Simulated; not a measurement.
# Sc2Pb2O2C2, a composed functional: a self-consistent calculation at fixed positions

Program: an electronic-structure code (development build), plane waves with its own PAW datasets. The cell is a known structure type with other elements put in, at an estimated volume. It was generated, and needn't be a real material.

## Input

Lengths are in Å, energies in eV and positions fractional. Keys for the starting density, mixing and convergence are left out.

```yaml
crystal:
  lattice:
    - [1.821208, 3.154418, 0.0]
    - [-1.821208, 3.154418, 0.0]
    - [0.0, -2.102945, 11.216605]
  atoms:
    - { symbol: Sc, position: [0.0, 0.0, 0.0] }
    - { symbol: Sc, position: [0.5, 0.5, 0.5] }
    - { symbol: Pb, position: [0.73919, 0.73919, 0.21757] }
    - { symbol: Pb, position: [0.26081, 0.26081, 0.78243] }
    - { symbol: O, position: [0.19972, 0.19972, 0.59916] }
    - { symbol: O, position: [0.80028, 0.80028, 0.40084] }
    - { symbol: C, position: [0.61816, 0.61816, 0.85448] }
    - { symbol: C, position: [0.38184, 0.38184, 0.14552] }
kpoints:
  mp_grid: { grid: [4, 4, 1], shift: [0, 0, 0] }
magnetization:
  spin_polarized: false
scf:
  occupations: { method: fermi_dirac }
hamiltonian:
  pseudopotentials: { kind: paw }
  xc: { exchange: pbe, correlation: pbe, exx: { coeff: 0.146 } }
basis:
  ecutwfc: 420
```

## Result

The hybrid ran on the mesh above. Its free energy and density were then corrected to a 6×6×2 mesh, by adding the change that a PBE run showed between the two meshes.

- Free energy: -29718.9974 eV per cell, -3714.8747 eV per atom (its zero depends on the PAW datasets)
- Valence electrons: 70
- k-points at the start of the run: 7
- Spin: not polarised

Electrons near each atom are the smooth valence density's integral over a sphere (radii in Å: Sc 1.40, Pb 1.40, O 0.95, C 1.06). The spheres may overlap, only waves up to 11 Å⁻¹ are summed, and the values aren't ionic charges.

| Atom | Electrons |
|---|---|
| Sc 1 | 9.42 |
| Sc 2 | 9.23 |
| Pb 3 | 12.37 |
| Pb 4 | 12.37 |
| O 5 | 5.67 |
| O 6 | 5.67 |
| C 7 | 3.67 |
| C 8 | 3.67 |

Long-wave Fourier components of the smooth valence density, as its integral over the cell times exp(-iG·r), in electrons:

| h k l | d, Å | Re | Im |
|---|---|---|---|
| 0 0 1 | 11.217 | 0.58 | 0.00 |
| 0 0 2 | 5.608 | -1.05 | 0.00 |
| 0 0 3 | 3.739 | -12.8 | 0.00 |
| 0 1 0 | 3.141 | -1.86 | 0.00 |
| 1 0 0 | 3.141 | -1.86 | 0.00 |
| 1 1 -1 | 3.141 | -1.86 | 0.00 |
| 0 1 -1 | 3.100 | -9.54 | 0.00 |
| 1 1 0 | 3.100 | -9.53 | 0.00 |
| 1 0 -1 | 3.100 | -9.54 | 0.00 |
| 0 1 1 | 2.954 | 24.5 | 0.00 |
| 1 1 -2 | 2.954 | 24.5 | 0.00 |
| 1 0 1 | 2.954 | 24.5 | 0.00 |
| 0 1 -2 | 2.856 | 7.94 | 0.00 |
| 1 0 -2 | 2.856 | 7.94 | 0.00 |

This state isn't known to be the ground state.
